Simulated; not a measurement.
# PbCsBr3Na2N4P2, LDA: a self-consistent calculation at fixed positions

Program: an electronic-structure code (development build), plane waves with its own PAW datasets. The cell is a stack of two films. It was generated, and needn't be a real material.

## Input

Lengths are in Å, energies in eV and positions fractional. Keys for the starting density, mixing and convergence are left out.

```yaml
crystal:
  lattice:
    - [5.323125, 0.054167, 0.126748]
    - [-0.073993, -5.402884, 0.043678]
    - [0.249523, -0.086918, 10.462405]
  atoms:
    - { symbol: Pb, position: [0.634511, 0.316457, 0.466828] }
    - { symbol: Cs, position: [0.137895, 0.816178, 0.155672] }
    - { symbol: Br, position: [0.146225, 0.326969, 0.456326] }
    - { symbol: Br, position: [0.676546, 0.305949, 0.147742] }
    - { symbol: Br, position: [0.633139, 0.813719, 0.457382] }
    - { symbol: Na, position: [0.903248, 0.618901, 0.769238] }
    - { symbol: Na, position: [0.913338, 0.125898, 0.923046] }
    - { symbol: "N", position: [0.443875, 0.320648, 0.883495] }
    - { symbol: "N", position: [0.478923, 0.829327, 0.807961] }
    - { symbol: "N", position: [0.586177, 0.188698, 0.662871] }
    - { symbol: "N", position: [0.094469, 0.196856, 0.737385] }
    - { symbol: P, position: [0.384441, 0.1644, 0.773708] }
    - { symbol: P, position: [0.396801, 0.651863, 0.928381] }
kpoints:
  mp_grid: { grid: [4, 4, 2], shift: [0.5, 0.5, 0.5] }
magnetization:
  spin_polarized: false
scf:
  occupations: { method: methfessel_paxton, width: 0.1685 }
  lower_state_search: "off"
hamiltonian:
  pseudopotentials: { kind: paw }
  xc: lda
basis:
  ecutwfc: 420
```

## Result

- Free energy: -31070.0165 eV per cell, -2390.0013 eV per atom (its zero depends on the PAW datasets)
- Energy extrapolated to zero smearing: -31070.0114 eV per cell
- Valence electrons: 92
- k-points at the start of the run: 16
- Spin: not polarised

Electrons near each atom are the smooth valence density's integral over a sphere (radii in Å: Pb 1.40, Cs 1.40, Br 1.40, Na 1.40, N 1.02, P 1.39). The spheres may overlap, only waves up to 11 Å⁻¹ are summed, and the values aren't ionic charges.

| Atom | Electrons |
|---|---|
| Pb 1 | 12.13 |
| Cs 2 | 6.70 |
| Br 3 | 6.13 |
| Br 4 | 6.04 |
| Br 5 | 6.09 |
| Na 6 | 8.19 |
| Na 7 | 8.42 |
| N 8 | 5.20 |
| N 9 | 4.96 |
| N 10 | 5.01 |
| N 11 | 4.83 |
| P 12 | 8.07 |
| P 13 | 5.41 |

Long-wave Fourier components of the smooth valence density, as its integral over the cell times exp(-iG·r), in electrons:

| h k l | d, Å | Re | Im |
|---|---|---|---|
| 0 0 1 | 10.452 | -1.23 | 17.8 |
| 0 1 0 | 5.401 | -1.37 | -18.6 |
| 1 0 0 | 5.317 | -7.10 | 9.98 |
| 0 0 2 | 5.226 | 1.55 | 13.8 |
| 1 0 1 | 4.834 | 9.11 | -7.69 |
| 0 1 1 | 4.832 | 9.91 | 9.58 |
| 0 1 -1 | 4.765 | 1.58 | 5.82 |
| 1 0 -1 | 4.650 | 8.20 | -7.19 |
| 1 -1 0 | 3.836 | -4.09 | -7.19 |
| 1 0 2 | 3.820 | -8.71 | 3.53 |
| 0 1 2 | 3.789 | 1.36 | -11.5 |
| 1 1 0 | 3.744 | 7.63 | 1.93 |
| 0 1 -2 | 3.724 | -4.31 | -7.88 |
| 1 0 -2 | 3.641 | -5.80 | 8.64 |

This state isn't known to be the ground state.
